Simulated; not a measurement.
# I6HfK2Zr, PBE: a self-consistent calculation at fixed positions

Program: an electronic-structure code (development build), plane waves with its own PAW datasets. The cell is a crystal's, with a point defect. It was generated, and needn't be a real material.

## Input

Lengths are in Å, energies in eV and positions fractional. Keys for the starting density, mixing and convergence are left out.

```yaml
crystal:
  lattice:
    - [-0.004783, 5.714336, 5.826279]
    - [5.827745, -0.127107, 5.948603]
    - [5.838722, 5.847637, -0.138083]
  atoms:
    - { symbol: I, position: [0.757748, 0.24463, 0.24247] }
    - { symbol: I, position: [0.242253, 0.757422, 0.246272] }
    - { symbol: I, position: [0.246649, 0.756907, 0.753339] }
    - { symbol: I, position: [0.759927, 0.236765, 0.759265] }
    - { symbol: I, position: [0.24546, 0.246597, 0.750418] }
    - { symbol: I, position: [0.752613, 0.757851, 0.248127] }
    - { symbol: Hf, position: [0.001786, 0.995291, 0.003268] }
    - { symbol: K, position: [0.251084, 0.251407, 0.247406] }
    - { symbol: K, position: [0.750853, 0.751912, 0.74476] }
    - { symbol: Zr, position: [0.508601, 0.595093, 0.394364] }
kpoints:
  mp_grid: { grid: [3, 3, 3], shift: [0.5, 0.5, 0.5] }
magnetization:
  spin_polarized: false
scf:
  occupations: { method: fermi_dirac }
  lower_state_search: "off"
hamiltonian:
  pseudopotentials: { kind: paw }
  xc: pbe
basis:
  ecutwfc: 420
```

## Result

- Free energy: -68063.8841 eV per cell, -6806.3884 eV per atom (its zero depends on the PAW datasets)
- Energy extrapolated to zero smearing: -68063.7704 eV per cell
- Valence electrons: 158
- k-points at the start of the run: 14
- Spin: not polarised

Electrons near each atom are the smooth valence density's integral over a sphere (radii in Å: I 1.40, Hf 1.40, K 1.40, Zr 1.40). The spheres may overlap, only waves up to 11 Å⁻¹ are summed, and the values aren't ionic charges.

| Atom | Electrons |
|---|---|
| I 1 | 15.14 |
| I 2 | 15.28 |
| I 3 | 15.14 |
| I 4 | 15.14 |
| I 5 | 15.11 |
| I 6 | 15.28 |
| Hf 7 | 23.96 |
| K 8 | 7.76 |
| K 9 | 7.76 |
| Zr 10 | 10.32 |

Long-wave Fourier components of the smooth valence density, as its integral over the cell times exp(-iG·r), in electrons:

| h k l | d, Å | Re | Im |
|---|---|---|---|
| 0 0 1 | 6.894 | 18.1 | -6.65 |
| 0 1 0 | 6.877 | 19.5 | 6.34 |
| 1 0 0 | 6.691 | 16.8 | 0.25 |
| 1 1 1 | 6.684 | 17.1 | -0.20 |
| 1 1 0 | 5.952 | 45.4 | -5.26 |
| 1 0 1 | 5.840 | 45.5 | 5.58 |
| 0 1 1 | 5.836 | 47.2 | 0.16 |
| 0 1 -1 | 4.264 | 10.1 | -8.10 |
| 1 0 -1 | 4.173 | 13.7 | -4.63 |
| 1 2 1 | 4.162 | 14.4 | -2.95 |
| 1 1 2 | 4.130 | 13.9 | 5.44 |
| 1 -1 0 | 4.126 | 14.7 | 4.77 |
| 2 1 1 | 4.080 | 15.7 | -0.81 |
| 1 1 -1 | 3.624 | 18.1 | 7.87 |

This state isn't known to be the ground state.
